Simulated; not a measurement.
# Ti4O6, r2SCAN: a self-consistent calculation at fixed positions

Program: an electronic-structure code (development build), plane waves with its own PAW datasets. The cell is strained, with displaced atoms. It was generated, and needn't be a real material.

## Input

Lengths are in Å, energies in eV and positions fractional. Keys for the starting density, mixing and convergence are left out.

```yaml
crystal:
  lattice:
    - [5.4381529, 0.01276079, -0.02063307]
    - [2.98603335, 4.6043966, -0.02912445]
    - [2.9629744, 1.61612746, 4.2543579]
  atoms:
    - { symbol: Ti, position: [0.10865285, 0.09891222, 0.09049819] }
    - { symbol: Ti, position: [0.37900945, 0.38663024, 0.42320285] }
    - { symbol: Ti, position: [0.88220394, 0.91027952, 0.89702226] }
    - { symbol: Ti, position: [0.58718974, 0.61496904, 0.61050199] }
    - { symbol: O, position: [0.69512203, 0.77876119, 0.27558644] }
    - { symbol: O, position: [0.25412496, 0.66540929, 0.82754017] }
    - { symbol: O, position: [0.79639546, 0.27711202, 0.68766081] }
    - { symbol: O, position: [0.3049159, 0.20619474, 0.75498132] }
    - { symbol: O, position: [0.76428081, 0.29600172, 0.19228571] }
    - { symbol: O, position: [0.20518879, 0.7322119, 0.31513039] }
kpoints:
  mp_grid: { grid: [4, 4, 4], shift: [0.5, 0.0, 0.0] }
magnetization:
  spin_polarized: false
scf:
  occupations: { method: fermi_dirac }
  lower_state_search: "off"
hamiltonian:
  pseudopotentials: { kind: paw }
  xc: r2scan
basis:
  ecutwfc: 500
```

## Result

- Free energy: -13416.1451 eV per cell, -1341.6145 eV per atom (its zero depends on the PAW datasets)
- Energy extrapolated to zero smearing: -13416.1079 eV per cell
- Valence electrons: 84
- k-points at the start of the run: 32
- Spin: not polarised

Electrons near each atom are the smooth valence density's integral over a sphere (radii in Å: Ti 1.40, O 0.95). The spheres may overlap, only waves up to 11 Å⁻¹ are summed, and the values aren't ionic charges.

| Atom | Electrons |
|---|---|
| Ti 1 | 15.34 |
| Ti 2 | 15.36 |
| Ti 3 | 13.86 |
| Ti 4 | 16.35 |
| O 5 | 6.41 |
| O 6 | 6.29 |
| O 7 | 6.31 |
| O 8 | 6.66 |
| O 9 | 6.22 |
| O 10 | 6.29 |

Long-wave Fourier components of the smooth valence density, as its integral over the cell times exp(-iG·r), in electrons:

| h k l | d, Å | Re | Im |
|---|---|---|---|
| 1 1 1 | 4.548 | 0.43 | -0.26 |
| 0 1 0 | 4.308 | -1.97 | -0.69 |
| 0 0 1 | 4.272 | -0.58 | 1.95 |
| 1 0 0 | 4.266 | -0.82 | -1.13 |
| 1 1 0 | 3.778 | 16.3 | 0.08 |
| 0 1 1 | 3.760 | 20.0 | -1.91 |
| 1 0 1 | 3.747 | 18.7 | -1.69 |
| 1 2 1 | 2.740 | -30.7 | -1.61 |
| 2 1 1 | 2.713 | -30.6 | -1.71 |
| 1 1 2 | 2.709 | -29.2 | -0.01 |
| 0 1 -1 | 2.611 | 16.5 | 0.43 |
| 1 -1 0 | 2.603 | 17.4 | 3.05 |
| 1 0 -1 | 2.597 | 17.4 | 1.89 |
| 2 2 1 | 2.344 | 1.17 | 0.20 |

This state isn't known to be the ground state.
